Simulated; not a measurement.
# Cl8W2, PBE: a self-consistent calculation at fixed positions

Program: an electronic-structure code (development build), plane waves with its own PAW datasets. The cell is a known structure type with other elements put in, at an estimated volume. It was generated, and needn't be a real material.

## Input

Lengths are in Å, energies in eV and positions fractional. Keys for the starting density, mixing and convergence are left out.

```yaml
crystal:
  lattice:
    - [-4.077889, 4.077889, 3.64172]
    - [4.077889, -4.077889, 3.64172]
    - [4.077889, 4.077889, -3.64172]
  atoms:
    - { symbol: Cl, position: [0.352, 0.795, 0.557] }
    - { symbol: Cl, position: [0.795, 0.738, 0.443] }
    - { symbol: Cl, position: [0.738, 0.795, 0.943] }
    - { symbol: Cl, position: [0.795, 0.352, 0.057] }
    - { symbol: Cl, position: [0.648, 0.205, 0.443] }
    - { symbol: Cl, position: [0.205, 0.648, 0.943] }
    - { symbol: Cl, position: [0.262, 0.205, 0.057] }
    - { symbol: Cl, position: [0.205, 0.262, 0.557] }
    - { symbol: W, position: [0.125, 0.875, 0.25], spin: 1.0 }
    - { symbol: W, position: [0.875, 0.125, 0.75], spin: 1.0 }
kpoints:
  mp_grid: { grid: [4, 4, 3], shift: [0.0, 0.0, 0.0] }
magnetization:
  spin_polarized: true
scf:
  occupations: { method: tetrahedron }
hamiltonian:
  pseudopotentials: { kind: paw }
  xc: pbe
basis:
  ecutwfc: 420
```

## Result

- Free energy: -29408.8828 eV per cell, -2940.8883 eV per atom (its zero depends on the PAW datasets)
- Valence electrons: 84
- k-points at the start of the run: 17
- Spin: collinear
- Total spin moment of the cell: about 4.0 μB

Electrons near each atom are the smooth valence density's integral over a sphere (radii in Å: Cl 1.28, W 1.40). The spheres may overlap, only waves up to 11 Å⁻¹ are summed, and the values aren't ionic charges. The spin moments are the program's own, from other spheres that don't overlap.

| Atom | Electrons | Spin moment, μB |
|---|---|---|
| Cl 1 | 6.14 | 0.00 |
| Cl 2 | 6.14 | 0.00 |
| Cl 3 | 6.14 | 0.00 |
| Cl 4 | 6.14 | 0.00 |
| Cl 5 | 6.14 | 0.00 |
| Cl 6 | 6.14 | 0.00 |
| Cl 7 | 6.14 | 0.00 |
| Cl 8 | 6.14 | 0.00 |
| W 9 | 11.78 | 1.43 |
| W 10 | 11.78 | 1.43 |

Long-wave Fourier components of the smooth valence density, as its integral over the cell times exp(-iG·r), in electrons:

| h k l | d, Å | Re | Im |
|---|---|---|---|
| 0 1 0 | 5.433 | 14.2 | 0.00 |
| 0 1 -1 | 5.433 | -14.2 | 0.00 |
| 1 0 0 | 5.433 | 14.2 | 0.00 |
| 1 0 -1 | 5.433 | 14.2 | 0.00 |
| 1 -1 1 | 4.078 | -23.0 | 0.00 |
| 1 -1 -1 | 4.078 | 23.0 | 0.00 |
| 0 1 1 | 3.261 | 2.56 | 0.00 |
| 0 1 -2 | 3.261 | -2.56 | 0.00 |
| 1 0 1 | 3.261 | -2.56 | 0.00 |
| 1 0 -2 | 3.261 | -2.56 | 0.00 |
| 1 -2 0 | 3.261 | -2.56 | 0.00 |
| 1 -2 1 | 3.261 | -2.56 | 0.00 |
| 2 -1 0 | 3.261 | -2.56 | 0.00 |
| 2 -1 -1 | 3.261 | 2.56 | 0.00 |

This state isn't known to be the ground state.
